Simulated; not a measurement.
# C12Ag2Pd2, a composed functional: a self-consistent calculation at fixed positions

Program: an electronic-structure code (development build), plane waves with its own PAW datasets. The cell is a known structure type with other elements put in, at an estimated volume. It was generated, and needn't be a real material.

## Input

Lengths are in Å, energies in eV and positions fractional. Keys for the starting density, mixing and convergence are left out.

```yaml
crystal:
  lattice:
    - [2.21653537, 4.0102678, 0.0]
    - [-4.61663363, 0.0, 0.0]
    - [-2.08282563, -1.17380906, 8.85174085]
  atoms:
    - { symbol: C, position: [0.3599, 0.9432, 0.1337] }
    - { symbol: C, position: [0.6401, 0.0568, 0.8663] }
    - { symbol: C, position: [0.0299, 0.4812, 0.364] }
    - { symbol: C, position: [0.9701, 0.5188, 0.636] }
    - { symbol: Ag, position: [0.5, 0.5, 0.5] }
    - { symbol: C, position: [0.7533, 0.8751, 0.3644] }
    - { symbol: C, position: [0.2467, 0.1249, 0.6356] }
    - { symbol: Ag, position: [0.0, 0.0, 0.0] }
    - { symbol: C, position: [0.427, 0.178, 0.3679] }
    - { symbol: C, position: [0.573, 0.822, 0.6321] }
    - { symbol: C, position: [0.9785, 0.2632, 0.1323] }
    - { symbol: C, position: [0.0215, 0.7368, 0.8677] }
    - { symbol: C, position: [0.6546, 0.5465, 0.1375] }
    - { symbol: C, position: [0.3454, 0.4535, 0.8625] }
    - { symbol: Pd, position: [0.70029, 0.21634, 0.25005] }
    - { symbol: Pd, position: [0.29971, 0.78366, 0.74995] }
kpoints:
  mp_grid: { grid: [5, 5, 2], shift: [0.5, 0.0, 0.5] }
magnetization:
  spin_polarized: false
scf:
  occupations: { method: fermi_dirac }
  lower_state_search: "off"
hamiltonian:
  pseudopotentials: { kind: paw }
  xc: { exchange: { rpw86: 0.87, rpbe: 0.13 }, correlation: pbesol }
basis:
  ecutwfc: 420
```

## Result

- Free energy: -32312.3175 eV per cell, -2019.5198 eV per atom (its zero depends on the PAW datasets)
- Energy extrapolated to zero smearing: -32312.1737 eV per cell
- Valence electrons: 122
- k-points at the start of the run: 25
- Spin: not polarised

Electrons near each atom are the smooth valence density's integral over a sphere (radii in Å: C 1.06, Ag 1.40, Pd 1.40). The spheres may overlap, only waves up to 11 Å⁻¹ are summed, and the values aren't ionic charges.

| Atom | Electrons |
|---|---|
| C 1 | 3.84 |
| C 2 | 3.84 |
| C 3 | 3.75 |
| C 4 | 3.75 |
| Ag 5 | 19.23 |
| C 6 | 3.84 |
| C 7 | 3.84 |
| Ag 8 | 19.25 |
| C 9 | 3.82 |
| C 10 | 3.82 |
| C 11 | 3.83 |
| C 12 | 3.83 |
| C 13 | 3.77 |
| C 14 | 3.77 |
| Pd 15 | 20.41 |
| Pd 16 | 20.41 |

Long-wave Fourier components of the smooth valence density, as its integral over the cell times exp(-iG·r), in electrons:

| h k l | d, Å | Re | Im |
|---|---|---|---|
| 0 0 2 | 4.426 | -2.22 | 0.00 |
| 0 1 0 | 4.000 | 6.04 | 0.00 |
| 1 0 0 | 3.975 | -8.99 | 0.00 |
| 1 -1 -1 | 3.900 | 2.98 | 0.00 |
| 0 1 1 | 3.854 | -0.82 | 0.00 |
| 1 -1 0 | 3.824 | -0.67 | 0.00 |
| 1 0 -1 | 3.819 | 0.04 | 0.00 |
| 0 1 -1 | 3.467 | 53.5 | 0.00 |
| 1 0 1 | 3.461 | 52.5 | 0.00 |
| 1 -1 -2 | 3.359 | 52.1 | 0.00 |
| 1 -1 1 | 3.219 | -3.31 | 0.00 |
| 0 1 2 | 3.200 | -5.03 | 0.00 |
| 1 0 -2 | 3.172 | 8.25 | 0.00 |
| 0 0 3 | 2.951 | 0.04 | 0.00 |

This state isn't known to be the ground state.
